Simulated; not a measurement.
# Pd3In3Gd3, a composed functional: a self-consistent calculation at fixed positions

Program: an electronic-structure code (development build), plane waves with its own PAW datasets. The cell is a known structure type with other elements put in, then strained and with its atoms displaced. It was generated, and needn't be a real material.

## Input

Lengths are in Å, energies in eV and positions fractional. Keys for the starting density, mixing and convergence are left out.

```yaml
crystal:
  lattice:
    - [3.640689, 6.357706, -0.00694]
    - [-3.858281, 6.483332, -0.066462]
    - [0.030787, -0.021919, 3.800958]
  atoms:
    - { symbol: Pd, position: [0.006718, 0.997942, 0.502993] }
    - { symbol: In, position: [0.248049, 0.754877, 0.985715] }
    - { symbol: In, position: [0.747678, 0.996915, 0.003499] }
    - { symbol: In, position: [0.007482, 0.241733, 0.992712] }
    - { symbol: Gd, position: [0.58466, 0.42198, 0.488313] }
    - { symbol: Gd, position: [0.414002, 0.984464, 0.49622] }
    - { symbol: Gd, position: [0.993465, 0.584808, 0.49127] }
    - { symbol: Pd, position: [0.337496, 0.328175, 0.991737] }
    - { symbol: Pd, position: [0.666066, 0.668752, 0.014928] }
kpoints:
  mp_grid: { grid: [3, 3, 5], shift: [0.0, 0.5, 0.0] }
magnetization:
  spin_polarized: false
scf:
  occupations: { method: gaussian, width: 0.0516 }
  lower_state_search: "off"
hamiltonian:
  pseudopotentials: { kind: paw }
  xc:
    exchange: { pbe: { weight: 1.0, kappa: 0.465, mu: 0.2126 } }
    correlation: pbesol
basis:
  ecutwfc: 420
```

## Result

- Free energy: -65626.1774 eV per cell, -7291.7975 eV per atom (its zero depends on the PAW datasets)
- Energy extrapolated to zero smearing: -65626.1441 eV per cell
- Valence electrons: 147
- k-points at the start of the run: 23
- Spin: not polarised

Electrons near each atom are the smooth valence density's integral over a sphere (radii in Å: Pd 1.40, In 1.40, Gd 1.40). The spheres may overlap, only waves up to 11 Å⁻¹ are summed, and the values aren't ionic charges.

| Atom | Electrons |
|---|---|
| Pd 1 | 17.61 |
| In 2 | 11.75 |
| In 3 | 11.69 |
| In 4 | 11.72 |
| Gd 5 | 15.95 |
| Gd 6 | 15.99 |
| Gd 7 | 15.96 |
| Pd 8 | 17.40 |
| Pd 9 | 17.49 |

Long-wave Fourier components of the smooth valence density, as its integral over the cell times exp(-iG·r), in electrons:

| h k l | d, Å | Re | Im |
|---|---|---|---|
| 0 1 0 | 6.569 | 1.20 | 2.41 |
| 1 1 0 | 6.418 | 0.04 | -3.25 |
| 1 0 0 | 6.380 | -0.42 | -0.51 |
| 0 0 1 | 3.800 | 3.21 | -1.19 |
| 1 2 0 | 3.771 | 17.6 | -6.92 |
| 1 -1 0 | 3.748 | 17.3 | -6.42 |
| 2 1 0 | 3.663 | 14.1 | 3.84 |
| 0 1 -1 | 3.318 | -8.47 | -3.10 |
| 1 1 -1 | 3.286 | -8.59 | 0.97 |
| 0 2 0 | 3.284 | 13.8 | 1.75 |
| 1 0 1 | 3.276 | -6.20 | 1.11 |
| 0 1 1 | 3.262 | -6.04 | -0.33 |
| 1 1 1 | 3.254 | -10.3 | 3.32 |
| 1 0 -1 | 3.254 | -11.8 | -1.28 |

This state isn't known to be the ground state.
